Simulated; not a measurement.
# GeSMnZn2, HSE06: a self-consistent calculation at fixed positions

Program: an electronic-structure code (development build), plane waves with its own PAW datasets. The cell is a crystal's, with a point defect. It was generated, and needn't be a real material.

## Input

Lengths are in Å, energies in eV and positions fractional. Keys for the starting density, mixing and convergence are left out.

```yaml
crystal:
  lattice:
    - [-0.003884, 4.012755, -0.007654]
    - [4.016965, -0.003884, -0.006527]
    - [2.014951, 2.014298, -5.171633]
  atoms:
    - { symbol: Ge, position: [0.420965, 0.405073, 0.197195] }
    - { symbol: S, position: [0.604404, 0.61993, 0.77243] }
    - { symbol: Mn, position: [0.999771, 0.998199, 0.989297], spin: 4.5 }
    - { symbol: Zn, position: [0.766713, 0.263027, 0.468508] }
    - { symbol: Zn, position: [0.271174, 0.715629, 0.482049] }
kpoints:
  mp_grid: { grid: [3, 3, 2], shift: [0, 0, 0] }
magnetization:
  spin_polarized: true
scf:
  occupations: { method: fermi_dirac }
hamiltonian:
  pseudopotentials: { kind: paw }
  xc: hse06
basis:
  ecutwfc: 420
```

## Result

The hybrid ran on the mesh above. Its free energy and density were then corrected to a 5×5×4 mesh, by adding the change that a PBE run showed between the two meshes.

- Free energy: -15732.7307 eV per cell, -3146.5461 eV per atom (its zero depends on the PAW datasets)
- Valence electrons: 59
- k-points at the start of the run: 10
- Spin: collinear
- Total spin moment of the cell: about 4.8 μB

Electrons near each atom are the smooth valence density's integral over a sphere (radii in Å: Ge 1.40, S 1.32, Mn 1.40, Zn 1.40). The spheres may overlap, only waves up to 11 Å⁻¹ are summed, and the values aren't ionic charges. The spin moments are the program's own, from other spheres that don't overlap.

| Atom | Electrons | Spin moment, μB |
|---|---|---|
| Ge 1 | 13.37 | -0.03 |
| S 2 | 5.50 | 0.00 |
| Mn 3 | 13.69 | 4.61 |
| Zn 4 | 11.40 | 0.00 |
| Zn 5 | 11.40 | 0.00 |

Long-wave Fourier components of the smooth valence density, as its integral over the cell times exp(-iG·r), in electrons:

| h k l | d, Å | Re | Im |
|---|---|---|---|
| 0 0 1 | 5.165 | -3.18 | -9.43 |
| 0 1 1 | 3.748 | 2.04 | 5.70 |
| 1 0 1 | 3.745 | 2.09 | 5.74 |
| 0 1 0 | 3.740 | -2.80 | -3.79 |
| 1 0 0 | 3.736 | -1.06 | -3.00 |
| 1 -1 0 | 2.842 | 5.76 | 2.21 |
| 1 1 1 | 2.836 | 5.31 | -2.20 |
| 0 1 2 | 2.618 | 12.2 | 7.72 |
| 1 0 2 | 2.618 | 12.6 | 7.51 |
| 0 1 -1 | 2.610 | 15.9 | -7.69 |
| 1 0 -1 | 2.608 | 11.4 | -7.48 |
| 0 0 2 | 2.582 | 14.9 | 1.07 |
| 1 1 2 | 2.491 | 25.3 | -1.41 |
| 1 -1 1 | 2.490 | 25.8 | -6.48 |

This state isn't known to be the ground state.
